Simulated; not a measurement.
# CuF2, r2SCANh: a self-consistent calculation at fixed positions

Program: an electronic-structure code (development build), plane waves with its own PAW datasets. The cell is a known structure type with other elements put in, at an estimated volume. It was generated, and needn't be a real material.

## Input

Lengths are in Å, energies in eV and positions fractional. Keys for the starting density, mixing and convergence are left out.

```yaml
crystal:
  lattice:
    - [0.0, 2.47781356, 2.47781356]
    - [2.47781356, 0.0, 2.47781356]
    - [2.47781356, 2.47781356, 0.0]
  atoms:
    - { symbol: Cu, position: [0.0, 0.0, 0.0], spin: 1.0 }
    - { symbol: F, position: [0.25, 0.25, 0.25] }
    - { symbol: F, position: [0.75, 0.75, 0.75] }
kpoints:
  mp_grid: { grid: [6, 6, 6], shift: [0, 0, 0] }
magnetization:
  spin_polarized: true
scf:
  occupations: { method: gaussian, width: 0.2543 }
hamiltonian:
  pseudopotentials: { kind: paw }
  xc: r2scanh
basis:
  ecutwfc: 500
```

## Result

- Free energy: -8248.5420 eV per cell, -2749.5140 eV per atom (its zero depends on the PAW datasets)
- Energy extrapolated to zero smearing: -8248.5420 eV per cell
- Valence electrons: 33
- k-points at the start of the run: 16
- Spin: collinear
- Total spin moment of the cell: about 1.0 μB

Electrons near each atom are the smooth valence density's integral over a sphere (radii in Å: Cu 1.40, F 0.96). The spheres may overlap, only waves up to 11 Å⁻¹ are summed, and the values aren't ionic charges. The spin moments are the program's own, from other spheres that don't overlap.

| Atom | Electrons | Spin moment, μB |
|---|---|---|
| Cu 1 | 18.24 | 0.87 |
| F 2 | 6.79 | 0.06 |
| F 3 | 6.79 | 0.06 |

Long-wave Fourier components of the smooth valence density, as the integral over the cell of the density times exp(-iG·r), in electrons:

| h k l | d, Å | Re | Im |
|---|---|---|---|
| 0 0 1 | 2.861 | 14.0 | 0.00 |
| 0 1 0 | 2.861 | 14.0 | 0.00 |
| 1 0 0 | 2.861 | 14.1 | 0.00 |
| 1 1 1 | 2.861 | 14.0 | 0.00 |
| 0 1 1 | 2.478 | 3.31 | 0.00 |
| 1 0 1 | 2.478 | 3.31 | 0.00 |
| 1 1 0 | 2.478 | 3.31 | 0.00 |
| 1 2 1 | 1.752 | 16.9 | 0.00 |
| 2 1 1 | 1.752 | 17.1 | 0.00 |
| 0 1 -1 | 1.752 | 16.9 | 0.00 |
| 1 0 -1 | 1.752 | 17.1 | 0.00 |
| 1 1 2 | 1.752 | 16.9 | 0.00 |
| 1 -1 0 | 1.752 | 17.1 | 0.00 |
| 0 1 2 | 1.494 | 8.64 | 0.00 |

This state isn't known to be the ground state.
